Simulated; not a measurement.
# InGe, PBE: a self-consistent calculation at fixed positions

Program: an electronic-structure code (development build), plane waves with its own PAW datasets. The system is an isolated atom, molecule or cluster in a periodic box.

## Input

Lengths are in Å, energies in eV and positions fractional. Keys for the starting density, mixing and convergence are left out.

```yaml
crystal:
  lattice:
    - [10.356228, 0.0, 0.0]
    - [0.0, 10.230538, 0.0]
    - [0.0, 0.0, 9.435585]
  atoms:
    - { symbol: In, position: [0.800241, 0.896922, 0.862219] }
    - { symbol: Ge, position: [0.882685, 0.113471, 0.123369] }
kpoints:
  mp_grid: { grid: [1, 1, 1], shift: [0.0, 0.0, 0.0] }
magnetization:
  spin_polarized: false
scf:
  occupations: { method: fermi_dirac }
  lower_state_search: "off"
hamiltonian:
  pseudopotentials: { kind: paw }
  xc: pbe
basis:
  ecutwfc: 420
```

## Result

- Free energy: -9888.0965 eV per cell, -4944.0483 eV per atom (its zero depends on the PAW datasets)
- Energy extrapolated to zero smearing: -9887.9259 eV per cell
- Valence electrons: 27
- k-points at the start of the run: 1
- Spin: not polarised

Electrons near each atom are the smooth valence density's integral over a sphere (radii in Å: In 1.40, Ge 1.40). The spheres may overlap, only waves up to 11 Å⁻¹ are summed, and the values aren't ionic charges.

| Atom | Electrons |
|---|---|
| In 1 | 11.21 |
| Ge 2 | 12.36 |

Long-wave Fourier components of the smooth valence density, as its integral over the cell times exp(-iG·r), in electrons:

| h k l | d, Å | Re | Im |
|---|---|---|---|
| 1 0 0 | 10.356 | 13.8 | 20.7 |
| 0 1 0 | 10.230 | 19.9 | -1.52 |
| 0 0 1 | 9.436 | 17.3 | -0.25 |
| 1 1 0 | 7.278 | 9.20 | 11.2 |
| 1 -1 0 | 7.278 | 11.0 | 19.5 |
| 1 0 1 | 6.975 | 6.89 | 9.19 |
| 1 0 -1 | 6.975 | 11.3 | 17.2 |
| 0 1 1 | 6.936 | 1.73 | -1.50 |
| 0 1 -1 | 6.936 | 24.0 | -1.67 |
| 1 1 1 | 5.763 | -0.94 | -4.46 |
| 1 1 -1 | 5.763 | 14.2 | 18.3 |
| 1 -1 1 | 5.763 | 10.7 | 18.6 |
| 1 -1 -1 | 5.763 | 2.92 | 7.03 |
| 2 0 0 | 5.178 | -7.31 | 18.2 |

This state isn't known to be the ground state.
